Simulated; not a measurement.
# CrPO4, PBE: a self-consistent calculation at fixed positions

Program: an electronic-structure code (development build), plane waves with its own PAW datasets. The cell is a known structure type with other elements put in, then strained and with its atoms displaced. It was generated, and needn't be a real material.

## Input

Lengths are in Å, energies in eV and positions fractional. Keys for the starting density, mixing and convergence are left out.

```yaml
crystal:
  lattice:
    - [-2.37198, 2.35215, 3.222892]
    - [2.36581, -2.335127, 3.205849]
    - [2.362817, 2.325964, -3.210382]
  atoms:
    - { symbol: Cr, position: [0.994941, 0.964502, 0.952671] }
    - { symbol: P, position: [0.240853, 0.73661, 0.479229] }
    - { symbol: O, position: [0.376766, 0.400043, 0.503324] }
    - { symbol: O, position: [0.589827, 0.101322, 0.968637] }
    - { symbol: O, position: [0.877411, 0.86981, 0.496106] }
    - { symbol: O, position: [0.135854, 0.60844, 0.015664] }
kpoints:
  mp_grid: { grid: [5, 5, 5], shift: [0.0, 0.5, 0.5] }
magnetization:
  spin_polarized: false
scf:
  occupations: { method: fermi_dirac }
  lower_state_search: "off"
hamiltonian:
  pseudopotentials: { kind: paw }
  xc: pbe
basis:
  ecutwfc: 420
```

## Result

- Free energy: -6400.0029 eV per cell, -1066.6671 eV per atom (its zero depends on the PAW datasets)
- Energy extrapolated to zero smearing: -6399.9122 eV per cell
- Valence electrons: 43
- k-points at the start of the run: 63
- Spin: not polarised

Electrons near each atom are the smooth valence density's integral over a sphere (radii in Å: Cr 1.40, P 1.39, O 0.95). The spheres may overlap, only waves up to 11 Å⁻¹ are summed, and the values aren't ionic charges.

| Atom | Electrons |
|---|---|
| Cr 1 | 14.30 |
| P 2 | 6.28 |
| O 3 | 5.63 |
| O 4 | 5.59 |
| O 5 | 5.70 |
| O 6 | 5.69 |

Long-wave Fourier components of the smooth valence density, as its integral over the cell times exp(-iG·r), in electrons:

| h k l | d, Å | Re | Im |
|---|---|---|---|
| 1 0 -1 | 3.813 | 10.1 | -0.27 |
| 0 1 0 | 3.806 | 9.52 | 5.46 |
| 1 0 0 | 3.792 | 9.59 | -3.04 |
| 0 1 -1 | 3.773 | 10.0 | -4.51 |
| 1 -1 0 | 3.332 | 7.90 | -0.88 |
| 0 0 1 | 3.319 | 7.54 | 3.12 |
| 1 1 -1 | 3.214 | 5.79 | -0.49 |
| 1 -1 -1 | 2.364 | -6.84 | -3.47 |
| 1 -1 1 | 2.339 | -5.68 | 0.55 |
| 2 0 -1 | 2.319 | 8.75 | -16.0 |
| 1 1 0 | 2.312 | 7.24 | 16.0 |
| 0 2 -1 | 2.308 | 8.87 | -12.7 |
| 1 1 -2 | 2.306 | 7.77 | 11.5 |
| 2 -1 -1 | 2.010 | 5.77 | -2.39 |

This state isn't known to be the ground state.
